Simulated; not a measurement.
# KO3Na, PBE0: a self-consistent calculation at fixed positions

Program: an electronic-structure code (development build), plane waves with its own PAW datasets. The cell is a known structure type with other elements put in, at an estimated volume. It was generated, and needn't be a real material.

## Input

Lengths are in Å, energies in eV and positions fractional. Keys for the starting density, mixing and convergence are left out.

```yaml
crystal:
  lattice:
    - [4.130835, 0.0, 0.0]
    - [0.0, 4.130835, 0.0]
    - [0.0, 0.0, 4.130835]
  atoms:
    - { symbol: K, position: [0.5, 0.5, 0.5] }
    - { symbol: O, position: [0.5, 0.0, 0.0] }
    - { symbol: O, position: [0.0, 0.5, 0.0] }
    - { symbol: O, position: [0.0, 0.0, 0.5] }
    - { symbol: Na, position: [0.0, 0.0, 0.0] }
kpoints:
  mp_grid: { grid: [3, 3, 3], shift: [0, 0, 0] }
magnetization:
  spin_polarized: false
scf:
  occupations: { method: fermi_dirac }
hamiltonian:
  pseudopotentials: { kind: paw }
  xc: pbe0
basis:
  ecutwfc: 420
```

## Result

The hybrid ran on the mesh above. Its free energy and density were then corrected to a 4×4×4 mesh, by adding the change that a PBE run showed between the two meshes.

- Free energy: -4714.9089 eV per cell, -942.9818 eV per atom (its zero depends on the PAW datasets)
- Valence electrons: 36
- k-points at the start of the run: 4
- Spin: not polarised

Electrons near each atom are the smooth valence density's integral over a sphere (radii in Å: K 1.40, O 0.95, Na 1.40). The spheres may overlap, only waves up to 11 Å⁻¹ are summed, and the values aren't ionic charges.

| Atom | Electrons |
|---|---|
| K 1 | 7.84 |
| O 2 | 5.28 |
| O 3 | 5.28 |
| O 4 | 5.28 |
| Na 5 | 9.36 |

Long-wave Fourier components of the smooth valence density, as its integral over the cell times exp(-iG·r), in electrons:

| h k l | d, Å | Re | Im |
|---|---|---|---|
| 0 0 1 | 4.131 | 6.28 | 0.00 |
| 0 1 0 | 4.131 | 6.28 | 0.00 |
| 1 0 0 | 4.131 | 6.28 | 0.00 |
| 0 1 1 | 2.921 | 7.34 | 0.00 |
| 0 1 -1 | 2.921 | 7.34 | 0.00 |
| 1 0 1 | 2.921 | 7.34 | 0.00 |
| 1 0 -1 | 2.921 | 7.34 | 0.00 |
| 1 1 0 | 2.921 | 7.34 | 0.00 |
| 1 -1 0 | 2.921 | 7.34 | 0.00 |
| 1 1 1 | 2.385 | -8.65 | 0.00 |
| 1 1 -1 | 2.385 | -8.65 | 0.00 |
| 1 -1 1 | 2.385 | -8.65 | 0.00 |
| 1 -1 -1 | 2.385 | -8.65 | 0.00 |
| 0 0 2 | 2.065 | 17.7 | 0.00 |

This state isn't known to be the ground state.
